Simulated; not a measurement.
# Cs3AlF6, PBEsol: a self-consistent calculation at fixed positions

Program: an electronic-structure code (development build), plane waves with its own PAW datasets. The cell is strained, with displaced atoms. It was generated, and needn't be a real material.

## Input

Lengths are in Å, energies in eV and positions fractional. Keys for the starting density, mixing and convergence are left out.

```yaml
crystal:
  lattice:
    - [-0.001537, 4.602212, 4.621848]
    - [4.615734, -0.001474, 4.621785]
    - [4.605366, 4.591781, 0.008894]
  atoms:
    - { symbol: Cs, position: [0.203082, 0.278867, 0.253662] }
    - { symbol: Cs, position: [0.74487, 0.732782, 0.793465] }
    - { symbol: Cs, position: [0.000392, 0.004955, 0.963593] }
    - { symbol: Al, position: [0.530192, 0.519222, 0.450003] }
    - { symbol: F, position: [0.282469, 0.65537, 0.335397] }
    - { symbol: F, position: [0.312462, 0.718959, 0.673707] }
    - { symbol: F, position: [0.704676, 0.307316, 0.699558] }
    - { symbol: F, position: [0.684265, 0.302191, 0.28648] }
    - { symbol: F, position: [0.328439, 0.371708, 0.681356] }
    - { symbol: F, position: [0.691324, 0.6906, 0.317344] }
kpoints:
  mp_grid: { grid: [4, 4, 4], shift: [0.5, 0.5, 0.0] }
magnetization:
  spin_polarized: false
scf:
  occupations: { method: fermi_dirac }
  lower_state_search: "off"
hamiltonian:
  pseudopotentials: { kind: paw }
  xc: pbesol
total_charge: -1
basis:
  ecutwfc: 420
```

## Result

- Free energy: -22087.3130 eV per cell, -2208.7313 eV per atom (its zero depends on the PAW datasets)
- Energy extrapolated to zero smearing: -22087.2536 eV per cell
- Valence electrons: 73
- k-points at the start of the run: 32
- Spin: not polarised

Electrons near each atom are the smooth valence density's integral over a sphere (radii in Å: Cs 1.40, Al 1.40, F 0.96). The spheres may overlap, only waves up to 11 Å⁻¹ are summed, and the values aren't ionic charges.

| Atom | Electrons |
|---|---|
| Cs 1 | 6.72 |
| Cs 2 | 6.72 |
| Cs 3 | 6.78 |
| Al 4 | 6.23 |
| F 5 | 6.77 |
| F 6 | 6.73 |
| F 7 | 6.73 |
| F 8 | 6.75 |
| F 9 | 6.82 |
| F 10 | 6.84 |

Long-wave Fourier components of the smooth valence density, as its integral over the cell times exp(-iG·r), in electrons:

| h k l | d, Å | Re | Im |
|---|---|---|---|
| 1 0 0 | 5.326 | -7.77 | 0.55 |
| 0 1 0 | 5.326 | -13.6 | 0.93 |
| 1 1 1 | 5.324 | -9.20 | 2.66 |
| 0 0 1 | 5.310 | -9.49 | 0.81 |
| 1 1 0 | 4.617 | 14.2 | 1.10 |
| 0 1 1 | 4.611 | 10.9 | 0.32 |
| 1 0 1 | 4.598 | 11.7 | 2.89 |
| 1 2 1 | 3.266 | 7.33 | 4.01 |
| 2 1 1 | 3.261 | 5.69 | 3.47 |
| 1 -1 0 | 3.260 | 4.17 | 2.87 |
| 1 0 -1 | 3.260 | 5.90 | 4.28 |
| 0 1 -1 | 3.255 | 8.73 | -2.89 |
| 1 1 2 | 3.252 | 2.42 | -3.65 |
| 2 2 1 | 2.785 | 11.6 | -4.56 |

This state isn't known to be the ground state.
